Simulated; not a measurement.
# Ge2Zn2P4Cd, a composed functional: a self-consistent calculation at fixed positions

Program: an electronic-structure code (development build), plane waves with its own PAW datasets. The cell is a crystal's, with a point defect. It was generated, and needn't be a real material.

## Input

Lengths are in Å, energies in eV and positions fractional. Keys for the starting density, mixing and convergence are left out.

```yaml
crystal:
  lattice:
    - [-0.00909, 5.851043, 0.023173]
    - [5.851079, -0.00909, 0.067352]
    - [2.854629, 2.898143, -5.65399]
  atoms:
    - { symbol: Ge, position: [0.505582, 0.501335, 0.036354] }
    - { symbol: Ge, position: [0.270608, 0.70541, 0.479195] }
    - { symbol: Zn, position: [0.012251, 0.002285, 0.982696] }
    - { symbol: Zn, position: [0.717446, 0.203685, 0.533165] }
    - { symbol: P, position: [0.371095, 0.396564, 0.794071] }
    - { symbol: P, position: [0.585081, 0.145472, 0.22663] }
    - { symbol: P, position: [0.882005, 0.854989, 0.749216] }
    - { symbol: P, position: [0.107088, 0.649266, 0.237694] }
    - { symbol: Cd, position: [0.705342, 0.62628, 0.410986] }
kpoints:
  mp_grid: { grid: [4, 4, 3], shift: [0.5, 0.5, 0.0] }
magnetization:
  spin_polarized: false
scf:
  occupations: { method: fermi_dirac }
  lower_state_search: "off"
hamiltonian:
  pseudopotentials: { kind: paw }
  xc: { exchange: r2scan, correlation: pbe }
basis:
  ecutwfc: 500
```

## Result

- Free energy: -26555.6601 eV per cell, -2950.6289 eV per atom (its zero depends on the PAW datasets)
- Energy extrapolated to zero smearing: -26555.6156 eV per cell
- Valence electrons: 92
- k-points at the start of the run: 24
- Spin: not polarised

Electrons near each atom are the smooth valence density's integral over a sphere (radii in Å: Ge 1.40, Zn 1.40, P 1.39, Cd 1.40). The spheres may overlap, only waves up to 11 Å⁻¹ are summed, and the values aren't ionic charges.

| Atom | Electrons |
|---|---|
| Ge 1 | 13.11 |
| Ge 2 | 12.94 |
| Zn 3 | 11.21 |
| Zn 4 | 11.25 |
| P 5 | 4.64 |
| P 6 | 4.58 |
| P 7 | 4.41 |
| P 8 | 4.96 |
| Cd 9 | 19.39 |

Long-wave Fourier components of the smooth valence density, as its integral over the cell times exp(-iG·r), in electrons:

| h k l | d, Å | Re | Im |
|---|---|---|---|
| 0 0 1 | 5.698 | -13.1 | -10.5 |
| 0 1 0 | 5.254 | -14.6 | 14.5 |
| 1 0 0 | 5.222 | -10.2 | 13.8 |
| 1 0 1 | 5.188 | 10.3 | -6.47 |
| 0 1 1 | 5.156 | 18.0 | -2.21 |
| 1 -1 0 | 4.144 | 15.1 | -5.14 |
| 1 1 1 | 4.130 | -0.27 | 8.98 |
| 1 1 0 | 3.380 | 30.0 | 0.92 |
| 1 -1 1 | 3.368 | 21.4 | 0.03 |
| 1 -1 -1 | 3.334 | 30.6 | 0.39 |
| 1 1 2 | 3.310 | 43.8 | -18.7 |
| 0 1 -1 | 3.220 | -0.65 | -19.2 |
| 1 0 -1 | 3.198 | 0.73 | -15.9 |
| 1 0 2 | 3.174 | -10.0 | 6.62 |

This state isn't known to be the ground state.
